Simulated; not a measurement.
# Ge3B6Nb7Na2Br2H6, r2SCAN: a self-consistent calculation at fixed positions

Program: an electronic-structure code (development build), plane waves with its own PAW datasets. The cell is a stack of two films. It was generated, and needn't be a real material.

## Input

Lengths are in Å, energies in eV and positions fractional. Keys for the starting density, mixing and convergence are left out.

```yaml
crystal:
  lattice:
    - [3.603951, -0.005614, -0.003489]
    - [0.005706, -3.665252, -0.004386]
    - [-0.024647, 0.03048, 25.299689]
  atoms:
    - { symbol: Ge, position: [0.883033, 0.357638, 0.597099] }
    - { symbol: Ge, position: [0.36296, 0.340309, 0.126658] }
    - { symbol: B, position: [0.869784, 0.837093, 0.446975] }
    - { symbol: B, position: [0.396653, 0.82631, 0.273935] }
    - { symbol: Nb, position: [0.368646, 0.874898, 0.593946] }
    - { symbol: Nb, position: [0.885296, 0.853089, 0.128128] }
    - { symbol: B, position: [0.377841, 0.870428, 0.344147] }
    - { symbol: B, position: [0.893555, 0.867439, 0.377504] }
    - { symbol: B, position: [0.384814, 0.887781, 0.485016] }
    - { symbol: B, position: [0.870045, 0.872303, 0.235595] }
    - { symbol: Nb, position: [0.366988, 0.362838, 0.042653] }
    - { symbol: Nb, position: [0.371045, 0.342269, 0.414855] }
    - { symbol: Nb, position: [0.881703, 0.365309, 0.305334] }
    - { symbol: Nb, position: [0.876423, 0.347874, 0.513956] }
    - { symbol: Nb, position: [0.375142, 0.368737, 0.208755] }
    - { symbol: Ge, position: [0.853126, 0.863652, 0.044437] }
    - { symbol: Na, position: [0.939963, 0.209097, 0.696543] }
    - { symbol: Na, position: [0.944884, 0.216842, 0.859134] }
    - { symbol: Br, position: [0.428778, 0.703056, 0.781633] }
    - { symbol: Br, position: [0.432161, 0.74532, 0.942492] }
    - { symbol: H, position: [0.905807, 0.692787, 0.773652] }
    - { symbol: H, position: [0.931204, 0.730283, 0.942601] }
    - { symbol: H, position: [0.415729, 0.697904, 0.692991] }
    - { symbol: H, position: [0.431109, 0.738315, 0.859255] }
    - { symbol: H, position: [0.418186, 0.236483, 0.776778] }
    - { symbol: H, position: [0.45216, 0.247606, 0.939929] }
kpoints:
  mp_grid: { grid: [5, 5, 1], shift: [0.5, 0.0, 0.5] }
magnetization:
  spin_polarized: false
scf:
  occupations: { method: cold, width: 0.0651 }
  lower_state_search: "off"
hamiltonian:
  pseudopotentials: { kind: paw }
  xc: r2scan
basis:
  ecutwfc: 500
```

## Result

- Free energy: -54439.7158 eV per cell, -2093.8352 eV per atom (its zero depends on the PAW datasets)
- Energy extrapolated to zero smearing: -54439.7158 eV per cell
- Valence electrons: 189
- k-points at the start of the run: 13
- Spin: not polarised

Electrons near each atom are the smooth valence density's integral over a sphere (radii in Å: Ge 1.40, B 1.15, Nb 1.40, Na 1.40, Br 1.40, H 0.66). The spheres may overlap, only waves up to 11 Å⁻¹ are summed, and the values aren't ionic charges.

| Atom | Electrons |
|---|---|
| Ge 1 | 13.98 |
| Ge 2 | 14.62 |
| B 3 | 2.89 |
| B 4 | 2.92 |
| Nb 5 | 11.31 |
| Nb 6 | 11.83 |
| B 7 | 2.89 |
| B 8 | 2.90 |
| B 9 | 2.66 |
| B 10 | 2.64 |
| Nb 11 | 11.84 |
| Nb 12 | 11.16 |
| Nb 13 | 11.17 |
| Nb 14 | 11.61 |
| Nb 15 | 11.71 |
| Ge 16 | 13.93 |
| Na 17 | 8.33 |
| Na 18 | 8.19 |
| Br 19 | 6.38 |
| Br 20 | 6.31 |
| H 21 | 0.67 |
| H 22 | 0.66 |
| H 23 | 0.59 |
| H 24 | 0.63 |
| H 25 | 0.65 |
| H 26 | 0.63 |

Long-wave Fourier components of the smooth valence density, as its integral over the cell times exp(-iG·r), in electrons:

| h k l | d, Å | Re | Im |
|---|---|---|---|
| 0 0 1 | 25.300 | 0.62 | -24.0 |
| 0 0 2 | 12.650 | 16.3 | -33.1 |
| 0 0 3 | 8.433 | -4.79 | -5.95 |
| 0 0 4 | 6.325 | -15.4 | -22.5 |
| 0 0 5 | 5.060 | 3.06 | -5.52 |
| 0 0 6 | 4.217 | -12.9 | -0.79 |
| 0 1 0 | 3.665 | -12.2 | -25.8 |
| 0 1 -1 | 3.629 | 9.93 | 4.57 |
| 0 1 1 | 3.626 | 3.90 | 21.9 |
| 0 0 7 | 3.614 | 16.2 | -14.1 |
| 1 0 0 | 3.604 | 7.92 | 2.00 |
| 1 0 -1 | 3.569 | -0.67 | -16.1 |
| 1 0 1 | 3.567 | -15.1 | 5.29 |
| 0 1 -2 | 3.523 | 6.28 | 5.33 |

This state isn't known to be the ground state.
